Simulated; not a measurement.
# Hg4Sr2, r2SCAN: a self-consistent calculation at fixed positions

Program: an electronic-structure code (development build), plane waves with its own PAW datasets. The cell is a known structure type with other elements put in, at an estimated volume. It was generated, and needn't be a real material.

## Input

Lengths are in Å, energies in eV and positions fractional. Keys for the starting density, mixing and convergence are left out.

```yaml
crystal:
  lattice:
    - [0.0, 5.480141, 0.0]
    - [5.480141, 0.0, 0.0]
    - [2.740071, 2.740071, -5.219182]
  atoms:
    - { symbol: Hg, position: [0.258, 0.258, 0.484] }
    - { symbol: Hg, position: [0.008, 0.508, 0.984] }
    - { symbol: Hg, position: [0.492, 0.992, 0.016] }
    - { symbol: Hg, position: [0.742, 0.742, 0.516] }
    - { symbol: Sr, position: [0.0, 0.0, 0.0] }
    - { symbol: Sr, position: [0.75, 0.25, 0.5] }
kpoints:
  mp_grid: { grid: [4, 4, 4], shift: [0.0, 0.0, 0.0] }
magnetization:
  spin_polarized: false
scf:
  occupations: { method: gaussian, width: 0.0183 }
  lower_state_search: "off"
hamiltonian:
  pseudopotentials: { kind: paw }
  xc: r2scan
basis:
  ecutwfc: 500
```

## Result

- Free energy: -62416.9289 eV per cell, -10402.8215 eV per atom (its zero depends on the PAW datasets)
- Energy extrapolated to zero smearing: -62416.9282 eV per cell
- Valence electrons: 100
- k-points at the start of the run: 13
- Spin: not polarised

Electrons near each atom are the smooth valence density's integral over a sphere (radii in Å: Hg 1.40, Sr 1.40). The spheres may overlap, only waves up to 11 Å⁻¹ are summed, and the values aren't ionic charges.

| Atom | Electrons |
|---|---|
| Hg 1 | 18.76 |
| Hg 2 | 18.76 |
| Hg 3 | 18.76 |
| Hg 4 | 18.76 |
| Sr 5 | 8.48 |
| Sr 6 | 8.48 |

Long-wave Fourier components of the smooth valence density, as its integral over the cell times exp(-iG·r), in electrons:

| h k l | d, Å | Re | Im |
|---|---|---|---|
| 0 1 0 | 4.852 | 5.37 | -5.37 |
| 0 1 1 | 4.852 | 5.37 | 5.37 |
| 1 0 0 | 4.852 | 5.37 | 5.37 |
| 1 0 1 | 4.852 | 5.37 | -5.37 |
| 1 1 0 | 3.111 | -41.6 | 0.00 |
| 1 1 2 | 3.111 | -41.6 | 0.00 |
| 1 -1 1 | 3.111 | -41.6 | 0.00 |
| 1 -1 -1 | 3.111 | -41.6 | 0.00 |
| 0 1 2 | 2.937 | 8.00 | -8.00 |
| 0 1 -1 | 2.937 | 8.00 | 8.00 |
| 1 0 2 | 2.937 | 8.00 | 8.00 |
| 1 0 -1 | 2.937 | 8.00 | -8.00 |
| 0 2 1 | 2.740 | 54.4 | 0.00 |
| 2 0 1 | 2.740 | 54.4 | 0.00 |

This state isn't known to be the ground state.
